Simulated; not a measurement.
# H2Al2Sr, r2SCAN: a self-consistent calculation at fixed positions

Program: an electronic-structure code (development build), plane waves with its own PAW datasets. The cell is strained, with displaced atoms. It was generated, and needn't be a real material.

## Input

Lengths are in Å, energies in eV and positions fractional. Keys for the starting density, mixing and convergence are left out.

```yaml
crystal:
  lattice:
    - [2.296733, 3.912677, 0.037277]
    - [-2.334655, 3.934572, 0.017643]
    - [0.020485, 0.033082, 4.71113]
  atoms:
    - { symbol: H, position: [0.331331, 0.34763, 0.110426] }
    - { symbol: H, position: [0.669589, 0.641385, 0.901126] }
    - { symbol: Al, position: [0.336179, 0.345678, 0.477801] }
    - { symbol: Al, position: [0.673653, 0.654553, 0.554619] }
    - { symbol: Sr, position: [0.996753, 0.008241, 0.017281] }
kpoints:
  mp_grid: { grid: [5, 5, 4], shift: [0.5, 0.0, 0.0] }
magnetization:
  spin_polarized: false
scf:
  occupations: { method: fermi_dirac }
  lower_state_search: "off"
hamiltonian:
  pseudopotentials: { kind: paw }
  xc: r2scan
basis:
  ecutwfc: 500
```

## Result

- Free energy: -4669.6104 eV per cell, -933.9221 eV per atom (its zero depends on the PAW datasets)
- Energy extrapolated to zero smearing: -4669.6070 eV per cell
- Valence electrons: 18
- k-points at the start of the run: 51
- Spin: not polarised

Electrons near each atom are the smooth valence density's integral over a sphere (radii in Å: H 0.66, Al 1.40, Sr 1.40). The spheres may overlap, only waves up to 11 Å⁻¹ are summed, and the values aren't ionic charges.

| Atom | Electrons |
|---|---|
| H 1 | 0.67 |
| H 2 | 0.70 |
| Al 3 | 2.17 |
| Al 4 | 2.24 |
| Sr 5 | 7.99 |

Long-wave Fourier components of the smooth valence density, as its integral over the cell times exp(-iG·r), in electrons:

| h k l | d, Å | Re | Im |
|---|---|---|---|
| 0 0 1 | 4.711 | 5.06 | -0.47 |
| 0 1 0 | 4.005 | 3.67 | -0.35 |
| 1 0 0 | 3.971 | 4.06 | 0.17 |
| 1 1 0 | 3.923 | 4.28 | -0.19 |
| 1 0 1 | 3.058 | 3.55 | -0.40 |
| 0 1 -1 | 3.052 | 5.54 | 0.35 |
| 0 1 1 | 3.051 | 3.53 | -0.79 |
| 1 1 1 | 3.036 | 5.68 | -0.75 |
| 1 0 -1 | 3.015 | 5.53 | 0.65 |
| 1 1 -1 | 2.994 | 3.43 | 0.28 |
| 0 0 2 | 2.355 | 3.72 | -0.77 |
| 1 -1 0 | 2.316 | 4.24 | 0.18 |
| 1 2 0 | 2.287 | 4.07 | -0.17 |
| 2 1 0 | 2.268 | 4.02 | 0.01 |

This state isn't known to be the ground state.
